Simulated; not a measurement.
# Nd2Cu10, PBE: a self-consistent calculation at fixed positions

Program: an electronic-structure code (development build), plane waves with its own PAW datasets. The cell is a slab in vacuum. It was generated, and needn't be a real material.

## Input

Lengths are in Å, energies in eV and positions fractional. Keys for the starting density, mixing and convergence are left out.

```yaml
crystal:
  lattice:
    - [4.89319, 0.0, 0.0]
    - [2.488043, -4.180695, 0.0]
    - [0.0, 0.0, 16.030378]
  atoms:
    - { symbol: Nd, position: [0.207386, 0.184786, 0.141063] }
    - { symbol: Nd, position: [0.540225, 0.535876, 0.387443] }
    - { symbol: Cu, position: [0.677916, 0.700556, 0.045469] }
    - { symbol: Cu, position: [0.027535, 0.029597, 0.293367] }
    - { symbol: Cu, position: [0.178761, 0.694792, 0.044246] }
    - { symbol: Cu, position: [0.534725, 0.020824, 0.28971] }
    - { symbol: Cu, position: [0.695778, 0.178593, 0.047684] }
    - { symbol: Cu, position: [0.035108, 0.533185, 0.290324] }
    - { symbol: Cu, position: [0.864407, 0.864626, 0.173069] }
    - { symbol: Cu, position: [0.217387, 0.194132, 0.418862] }
    - { symbol: Cu, position: [0.534058, 0.52569, 0.197834] }
    - { symbol: Cu, position: [0.871014, 0.864619, 0.451545] }
kpoints:
  mp_grid: { grid: [4, 4, 1], shift: [0.5, 0.5, 0.0] }
magnetization:
  spin_polarized: false
scf:
  occupations: { method: fermi_dirac }
  lower_state_search: "off"
hamiltonian:
  pseudopotentials: { kind: paw }
  xc: pbe
basis:
  ecutwfc: 420
```

## Result

- Free energy: -80907.9480 eV per cell, -6742.3290 eV per atom (its zero depends on the PAW datasets)
- Energy extrapolated to zero smearing: -80907.2999 eV per cell
- Valence electrons: 218
- k-points at the start of the run: 8
- Spin: not polarised

Electrons near each atom are the smooth valence density's integral over a sphere (radii in Å: Nd 1.40, Cu 1.40). The spheres may overlap, only waves up to 11 Å⁻¹ are summed, and the values aren't ionic charges.

| Atom | Electrons |
|---|---|
| Nd 1 | 11.71 |
| Nd 2 | 11.62 |
| Cu 3 | 18.69 |
| Cu 4 | 18.95 |
| Cu 5 | 18.70 |
| Cu 6 | 18.99 |
| Cu 7 | 18.74 |
| Cu 8 | 18.96 |
| Cu 9 | 19.03 |
| Cu 10 | 18.61 |
| Cu 11 | 18.46 |
| Cu 12 | 18.24 |

Long-wave Fourier components of the smooth valence density, as its integral over the cell times exp(-iG·r), in electrons:

| h k l | d, Å | Re | Im |
|---|---|---|---|
| 0 0 1 | 16.030 | 18.4 | -139 |
| 0 0 2 | 8.015 | -2.63 | -2.78 |
| 0 0 3 | 5.343 | 23.3 | -35.6 |
| 1 1 0 | 4.241 | -5.19 | 26.7 |
| 1 0 0 | 4.205 | 13.6 | 17.6 |
| 0 1 0 | 4.181 | 18.8 | 20.0 |
| 1 1 1 | 4.100 | 33.2 | 13.3 |
| 1 1 -1 | 4.100 | 8.86 | 0.83 |
| 1 0 1 | 4.067 | -8.80 | 8.39 |
| 1 0 -1 | 4.067 | -21.9 | 27.1 |
| 0 1 1 | 4.045 | -7.10 | 5.48 |
| 0 1 -1 | 4.045 | -21.2 | 29.7 |
| 0 0 4 | 4.008 | 24.5 | -19.4 |
| 1 1 2 | 3.749 | 15.3 | -9.72 |

This state isn't known to be the ground state.
